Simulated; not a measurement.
# K3HfAg2Sb2, r2SCAN: a self-consistent calculation at fixed positions

Program: an electronic-structure code (development build), plane waves with its own PAW datasets. The cell is a crystal's, with a point defect. It was generated, and needn't be a real material.

## Input

Lengths are in Å, energies in eV and positions fractional. Keys for the starting density, mixing and convergence are left out.

```yaml
crystal:
  lattice:
    - [5.013357, 3.978926, -0.354546]
    - [4.882513, -3.814148, -0.006621]
    - [0.217254, 0.263567, -6.034831]
  atoms:
    - { symbol: K, position: [0.706274, 0.964959, 0.775921] }
    - { symbol: Hf, position: [0.287493, 0.03466, 0.198048] }
    - { symbol: K, position: [0.965075, 0.645952, 0.205265] }
    - { symbol: K, position: [0.988863, 0.318523, 0.774831] }
    - { symbol: Ag, position: [0.493182, 0.466621, 0.945582] }
    - { symbol: Ag, position: [0.442022, 0.52019, 0.472425] }
    - { symbol: Sb, position: [0.258475, 0.750192, 0.791191] }
    - { symbol: Sb, position: [0.721602, 0.206288, 0.279378] }
kpoints:
  mp_grid: { grid: [3, 3, 3], shift: [0.0, 0.5, 0.5] }
magnetization:
  spin_polarized: false
scf:
  occupations: { method: fermi_dirac }
  lower_state_search: "off"
hamiltonian:
  pseudopotentials: { kind: paw }
  xc: r2scan
basis:
  ecutwfc: 500
```

## Result

- Free energy: -48564.2899 eV per cell, -6070.5362 eV per atom (its zero depends on the PAW datasets)
- Energy extrapolated to zero smearing: -48564.1896 eV per cell
- Valence electrons: 121
- k-points at the start of the run: 14
- Spin: not polarised

Electrons near each atom are the smooth valence density's integral over a sphere (radii in Å: K 1.40, Hf 1.40, Ag 1.40, Sb 1.40). The spheres may overlap, only waves up to 11 Å⁻¹ are summed, and the values aren't ionic charges.

| Atom | Electrons |
|---|---|
| K 1 | 7.90 |
| Hf 2 | 23.61 |
| K 3 | 7.90 |
| K 4 | 7.89 |
| Ag 5 | 18.29 |
| Ag 6 | 18.27 |
| Sb 7 | 13.51 |
| Sb 8 | 13.23 |

Long-wave Fourier components of the smooth valence density, as its integral over the cell times exp(-iG·r), in electrons:

| h k l | d, Å | Re | Im |
|---|---|---|---|
| 1 0 0 | 6.192 | -28.8 | -20.2 |
| 0 1 0 | 6.021 | -7.84 | -5.17 |
| 0 0 1 | 6.006 | 12.1 | -11.7 |
| 1 1 0 | 4.937 | 33.8 | -3.03 |
| 1 0 1 | 4.577 | -2.14 | -3.51 |
| 0 1 -1 | 4.304 | 21.6 | 16.5 |
| 0 1 1 | 4.202 | -8.78 | -17.9 |
| 1 0 -1 | 4.087 | 3.86 | -6.96 |
| 1 1 1 | 3.952 | -13.0 | 5.41 |
| 1 -1 0 | 3.884 | -0.15 | -7.79 |
| 1 1 -1 | 3.689 | 3.69 | -16.2 |
| 1 -1 1 | 3.398 | -31.3 | -12.1 |
| 1 -1 -1 | 3.140 | 27.7 | -15.8 |
| 2 0 0 | 3.096 | -5.51 | 15.7 |

This state isn't known to be the ground state.
